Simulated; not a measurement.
# Ca4Cd2As4, r2SCAN: a self-consistent calculation at fixed positions

Program: an electronic-structure code (development build), plane waves with its own PAW datasets. The cell is strained, with displaced atoms. It was generated, and needn't be a real material.

## Input

Lengths are in Å, energies in eV and positions fractional. Keys for the starting density, mixing and convergence are left out.

```yaml
crystal:
  lattice:
    - [4.37555, 0.010696, -0.088564]
    - [2.167324, -8.33921, -0.108521]
    - [0.14654, -0.055588, -7.034305]
  atoms:
    - { symbol: Ca, position: [0.374681, 0.398654, 0.412866] }
    - { symbol: Ca, position: [0.701343, 0.582678, 0.929482] }
    - { symbol: Ca, position: [0.538765, 0.048342, 0.767404] }
    - { symbol: Ca, position: [0.537373, 0.925992, 0.281054] }
    - { symbol: Cd, position: [0.096317, 0.783156, 0.603261] }
    - { symbol: Cd, position: [0.920836, 0.208413, 0.091745] }
    - { symbol: As, position: [0.043702, 0.870701, 0.984071] }
    - { symbol: As, position: [0.916895, 0.143284, 0.471351] }
    - { symbol: As, position: [0.362924, 0.333743, 0.985751] }
    - { symbol: As, position: [0.68987, 0.632611, 0.485272] }
kpoints:
  mp_grid: { grid: [4, 2, 3], shift: [0.5, 0.5, 0.0] }
magnetization:
  spin_polarized: false
scf:
  occupations: { method: gaussian, width: 0.043 }
  lower_state_search: "off"
hamiltonian:
  pseudopotentials: { kind: paw }
  xc: r2scan
basis:
  ecutwfc: 500
```

## Result

- Free energy: -43291.7659 eV per cell, -4329.1766 eV per atom (its zero depends on the PAW datasets)
- Energy extrapolated to zero smearing: -43291.7659 eV per cell
- Valence electrons: 140
- k-points at the start of the run: 12
- Spin: not polarised

Electrons near each atom are the smooth valence density's integral over a sphere (radii in Å: Ca 1.40, Cd 1.40, As 1.40). The spheres may overlap, only waves up to 11 Å⁻¹ are summed, and the values aren't ionic charges.

| Atom | Electrons |
|---|---|
| Ca 1 | 8.41 |
| Ca 2 | 8.33 |
| Ca 3 | 8.48 |
| Ca 4 | 8.44 |
| Cd 5 | 18.79 |
| Cd 6 | 18.89 |
| As 7 | 14.13 |
| As 8 | 14.14 |
| As 9 | 14.27 |
| As 10 | 14.20 |

Long-wave Fourier components of the smooth valence density, as its integral over the cell times exp(-iG·r), in electrons:

| h k l | d, Å | Re | Im |
|---|---|---|---|
| 0 1 0 | 8.344 | 12.3 | -1.93 |
| 0 0 1 | 7.029 | 0.60 | -0.73 |
| 0 1 1 | 5.418 | -15.8 | -22.0 |
| 0 1 -1 | 5.335 | 21.3 | -22.6 |
| 1 0 0 | 4.236 | 16.4 | 8.49 |
| 1 1 0 | 4.224 | 21.9 | 3.95 |
| 0 2 0 | 4.172 | -23.6 | -0.43 |
| 1 1 1 | 3.693 | -15.2 | 2.91 |
| 1 0 1 | 3.687 | 8.96 | -5.00 |
| 0 2 1 | 3.613 | 0.09 | 21.3 |
| 1 0 -1 | 3.572 | -5.13 | -6.48 |
| 0 2 -1 | 3.563 | -2.80 | 19.7 |
| 1 1 -1 | 3.553 | 13.1 | 3.23 |
| 0 0 2 | 3.515 | 48.2 | -3.28 |

This state isn't known to be the ground state.
